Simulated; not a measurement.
# ThB6, a composed functional: a self-consistent calculation at fixed positions

Program: an electronic-structure code (development build), plane waves with its own PAW datasets. The cell is strained, with displaced atoms. It was generated, and needn't be a real material.

## Input

Lengths are in Å, energies in eV and positions fractional. Keys for the starting density, mixing and convergence are left out.

```yaml
crystal:
  lattice:
    - [4.074321, 0.005979, -0.007901]
    - [0.005979, 4.072023, 0.003672]
    - [-0.007901, 0.003672, 4.068499]
  atoms:
    - { symbol: Th, position: [0.48861, 0.486213, 0.514659] }
    - { symbol: B, position: [0.274496, 0.968123, 0.002362] }
    - { symbol: B, position: [0.015269, 0.298354, 0.010676] }
    - { symbol: B, position: [0.692236, 0.993581, 0.006272] }
    - { symbol: B, position: [0.006763, 0.708447, 0.006802] }
    - { symbol: B, position: [0.979307, 0.955058, 0.296514] }
    - { symbol: B, position: [0.968029, 0.013789, 0.699868] }
kpoints:
  mp_grid: { grid: [5, 5, 5], shift: [0.5, 0.5, 0.5] }
magnetization:
  spin_polarized: false
scf:
  occupations: { method: fermi_dirac, width: 0.0249 }
  lower_state_search: "off"
hamiltonian:
  pseudopotentials: { kind: paw }
  xc:
    exchange: { pbe: { weight: 1.0, kappa: 1.275, mu: 0.2156 } }
    correlation: lyp
basis:
  ecutwfc: 420
```

## Result

- Free energy: -14160.4431 eV per cell, -2022.9204 eV per atom (its zero depends on the PAW datasets)
- Energy extrapolated to zero smearing: -14160.4424 eV per cell
- Valence electrons: 30
- k-points at the start of the run: 63
- Spin: not polarised

Electrons near each atom are the smooth valence density's integral over a sphere (radii in Å: Th 1.40, B 1.15). The spheres may overlap, only waves up to 11 Å⁻¹ are summed, and the values aren't ionic charges.

| Atom | Electrons |
|---|---|
| Th 1 | 8.59 |
| B 2 | 3.93 |
| B 3 | 3.62 |
| B 4 | 3.73 |
| B 5 | 4.09 |
| B 6 | 3.92 |
| B 7 | 3.73 |

Long-wave Fourier components of the smooth valence density, as its integral over the cell times exp(-iG·r), in electrons:

| h k l | d, Å | Re | Im |
|---|---|---|---|
| 1 0 0 | 4.074 | 0.80 | -0.18 |
| 0 1 0 | 4.072 | 0.64 | 0.39 |
| 0 0 1 | 4.069 | 0.70 | 0.23 |
| 1 0 -1 | 2.885 | 4.76 | 0.30 |
| 1 1 0 | 2.884 | 4.78 | 1.29 |
| 0 1 1 | 2.881 | 5.11 | 0.29 |
| 1 -1 0 | 2.876 | 4.52 | 0.15 |
| 0 1 -1 | 2.876 | 4.08 | 0.95 |
| 1 0 1 | 2.873 | 4.62 | -0.70 |
| 1 1 -1 | 2.355 | -3.77 | -0.76 |
| 1 -1 -1 | 2.353 | -3.38 | -0.22 |
| 1 1 1 | 2.351 | -3.21 | -0.18 |
| 1 -1 1 | 2.344 | -4.11 | 0.13 |
| 2 0 0 | 2.037 | 2.50 | 0.15 |

This state isn't known to be the ground state.
